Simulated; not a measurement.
# AuMn, a composed functional: a self-consistent calculation at fixed positions

Program: an electronic-structure code (development build), plane waves with its own PAW datasets. The cell is a known structure type with other elements put in, at an estimated volume. It was generated, and needn't be a real material.

## Input

Lengths are in Å, energies in eV and positions fractional. Keys for the starting density, mixing and convergence are left out.

```yaml
crystal:
  lattice:
    - [3.251418, 0.0, 0.0]
    - [0.0, 3.251418, 0.0]
    - [0.0, 0.0, 3.251418]
  atoms:
    - { symbol: Au, position: [0.5, 0.5, 0.5] }
    - { symbol: Mn, position: [0.0, 0.0, 0.0] }
kpoints:
  mp_grid: { grid: [6, 6, 6], shift: [0.0, 0.0, 0.0] }
magnetization:
  spin_polarized: false
scf:
  occupations: { method: fermi_dirac, width: 0.0626 }
  lower_state_search: "off"
hamiltonian:
  pseudopotentials: { kind: paw }
  xc: { exchange: { pbe: 0.87, b88: 0.13 }, correlation: pbe }
basis:
  ecutwfc: 420
```

## Result

- Free energy: -17052.6850 eV per cell, -8526.3425 eV per atom (its zero depends on the PAW datasets)
- Energy extrapolated to zero smearing: -17052.6560 eV per cell
- Valence electrons: 34
- k-points at the start of the run: 20
- Spin: not polarised

Electrons near each atom are the smooth valence density's integral over a sphere (radii in Å: Au 1.40, Mn 1.40). The spheres may overlap, only waves up to 11 Å⁻¹ are summed, and the values aren't ionic charges.

| Atom | Electrons |
|---|---|
| Au 1 | 17.82 |
| Mn 2 | 14.12 |

Long-wave Fourier components of the smooth valence density, as its integral over the cell times exp(-iG·r), in electrons:

| h k l | d, Å | Re | Im |
|---|---|---|---|
| 0 0 1 | 3.251 | -1.65 | 0.00 |
| 0 1 0 | 3.251 | -1.65 | 0.00 |
| 1 0 0 | 3.251 | -1.65 | 0.00 |
| 0 1 1 | 2.299 | 17.2 | 0.00 |
| 0 1 -1 | 2.299 | 17.2 | 0.00 |
| 1 0 1 | 2.299 | 17.2 | 0.00 |
| 1 0 -1 | 2.299 | 17.2 | 0.00 |
| 1 1 0 | 2.299 | 17.2 | 0.00 |
| 1 -1 0 | 2.299 | 17.2 | 0.00 |
| 1 1 1 | 1.877 | 0.74 | 0.00 |
| 1 1 -1 | 1.877 | 0.74 | 0.00 |
| 1 -1 1 | 1.877 | 0.74 | 0.00 |
| 1 -1 -1 | 1.877 | 0.74 | 0.00 |
| 0 0 2 | 1.626 | 10.6 | 0.00 |

This state isn't known to be the ground state.
